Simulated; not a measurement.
# La4VLiO8, a composed functional: a self-consistent calculation at fixed positions

Program: an electronic-structure code (development build), plane waves with its own PAW datasets. The cell is a known structure type with other elements put in, at an estimated volume. It was generated, and needn't be a real material.

## Input

Lengths are in Å, energies in eV and positions fractional. Keys for the starting density, mixing and convergence are left out.

```yaml
crystal:
  lattice:
    - [-5.27451605, 0.0, 0.0]
    - [0.0, -5.2738125, 0.0]
    - [0.0, 2.63690625, 6.6055227]
  atoms:
    - { symbol: La, position: [0.0, 0.3622, 0.7244] }
    - { symbol: La, position: [0.0, 0.6378, 0.2756] }
    - { symbol: La, position: [0.5, 0.8622, 0.7244] }
    - { symbol: La, position: [0.5, 0.1378, 0.2756] }
    - { symbol: V, position: [0.0, 0.0, 0.0] }
    - { symbol: Li, position: [0.5, 0.5, 0.0] }
    - { symbol: O, position: [0.752, 0.767, 0.0] }
    - { symbol: O, position: [0.248, 0.233, 0.0] }
    - { symbol: O, position: [0.752, 0.233, 0.0] }
    - { symbol: O, position: [0.248, 0.767, 0.0] }
    - { symbol: O, position: [0.0, 0.1808, 0.3616] }
    - { symbol: O, position: [0.0, 0.8192, 0.6384] }
    - { symbol: O, position: [0.5, 0.6808, 0.3616] }
    - { symbol: O, position: [0.5, 0.3192, 0.6384] }
kpoints:
  mp_grid: { grid: [4, 4, 3], shift: [0.0, 0.5, 0.0] }
magnetization:
  spin_polarized: false
scf:
  occupations: { method: fermi_dirac }
  lower_state_search: "off"
hamiltonian:
  pseudopotentials: { kind: paw }
  xc:
    exchange: { pbe: { weight: 1.0, kappa: 0.94, mu: 0.1025 } }
    correlation: pbesol
basis:
  ecutwfc: 420
```

## Result

- Free energy: -32132.4299 eV per cell, -2295.1736 eV per atom (its zero depends on the PAW datasets)
- Energy extrapolated to zero smearing: -32132.2868 eV per cell
- Valence electrons: 108
- k-points at the start of the run: 18
- Spin: not polarised

Electrons near each atom are the smooth valence density's integral over a sphere (radii in Å: La 1.40, V 1.40, Li 1.40, O 0.95). The spheres may overlap, only waves up to 11 Å⁻¹ are summed, and the values aren't ionic charges.

| Atom | Electrons |
|---|---|
| La 1 | 8.22 |
| La 2 | 8.22 |
| La 3 | 8.26 |
| La 4 | 8.26 |
| V 5 | 14.25 |
| Li 6 | 4.04 |
| O 7 | 5.76 |
| O 8 | 5.76 |
| O 9 | 5.76 |
| O 10 | 5.76 |
| O 11 | 5.58 |
| O 12 | 5.58 |
| O 13 | 5.58 |
| O 14 | 5.58 |

Long-wave Fourier components of the smooth valence density, as its integral over the cell times exp(-iG·r), in electrons:

| h k l | d, Å | Re | Im |
|---|---|---|---|
| 0 0 1 | 6.606 | 16.8 | 0.00 |
| 1 0 0 | 5.274 | 8.56 | 0.00 |
| 0 1 0 | 4.898 | 10.5 | 0.00 |
| 0 1 -1 | 4.898 | 10.5 | 0.00 |
| 1 0 1 | 4.122 | 8.00 | 0.00 |
| 1 0 -1 | 4.122 | 8.00 | 0.00 |
| 1 1 0 | 3.589 | 6.13 | 0.00 |
| 1 1 -1 | 3.589 | 6.13 | 0.00 |
| 1 -1 0 | 3.589 | 6.13 | 0.00 |
| 1 -1 1 | 3.589 | 6.13 | 0.00 |
| 0 1 1 | 3.380 | 9.00 | 0.00 |
| 0 1 -2 | 3.380 | 9.00 | 0.00 |
| 0 0 2 | 3.303 | 8.96 | 0.00 |
| 1 1 1 | 2.846 | 5.66 | 0.00 |

This state isn't known to be the ground state.
